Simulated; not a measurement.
# Te, PBE: a self-consistent calculation at fixed positions

Program: an electronic-structure code (development build), plane waves with its own PAW datasets. The system is an isolated atom, molecule or cluster in a periodic box.

## Input

Lengths are in Å, energies in eV and positions fractional. Keys for the starting density, mixing and convergence are left out.

```yaml
crystal:
  lattice:
    - [6.152321, 0.0, 0.0]
    - [0.0, 9.62643, 0.0]
    - [0.0, 0.0, 8.455367]
  atoms:
    - { symbol: Te, position: [0.766543, 0.738527, 0.980049] }
kpoints:
  mp_grid: { grid: [1, 1, 1], shift: [0.0, 0.0, 0.0] }
magnetization:
  spin_polarized: false
scf:
  occupations: { method: fermi_dirac }
  lower_state_search: "off"
hamiltonian:
  pseudopotentials: { kind: paw }
  xc: pbe
basis:
  ecutwfc: 420
```

## Result

- Free energy: -6977.1287 eV per cell, -6977.1287 eV per atom (its zero depends on the PAW datasets)
- Energy extrapolated to zero smearing: -6976.9384 eV per cell
- Valence electrons: 16
- k-points at the start of the run: 1
- Spin: not polarised

Electrons near each atom are the smooth valence density's integral over a sphere (radii in Å: Te 1.40). The spheres may overlap, only waves up to 11 Å⁻¹ are summed, and the values aren't ionic charges.

| Atom | Electrons |
|---|---|
| Te 1 | 13.82 |

Long-wave Fourier components of the smooth valence density, as its integral over the cell times exp(-iG·r), in electrons:

| h k l | d, Å | Re | Im |
|---|---|---|---|
| 0 1 0 | 9.626 | -1.08 | 14.9 |
| 0 0 1 | 8.455 | 14.6 | 1.84 |
| 0 1 1 | 6.353 | -2.71 | 13.6 |
| 0 1 -1 | 6.353 | 0.74 | 13.8 |
| 1 0 0 | 6.152 | 1.43 | 13.7 |
| 1 1 0 | 5.184 | -13.0 | 0.41 |
| 1 -1 0 | 5.184 | 12.8 | -2.28 |
| 1 0 1 | 4.975 | -0.27 | 12.8 |
| 1 0 -1 | 4.975 | 2.90 | 12.5 |
| 0 2 0 | 4.813 | -12.4 | -1.80 |
| 1 1 1 | 4.420 | -12.1 | -1.13 |
| 1 1 -1 | 4.420 | -12.0 | 1.90 |
| 1 -1 1 | 4.420 | 12.1 | -0.61 |
| 1 -1 -1 | 4.420 | 11.6 | -3.59 |

This state isn't known to be the ground state.
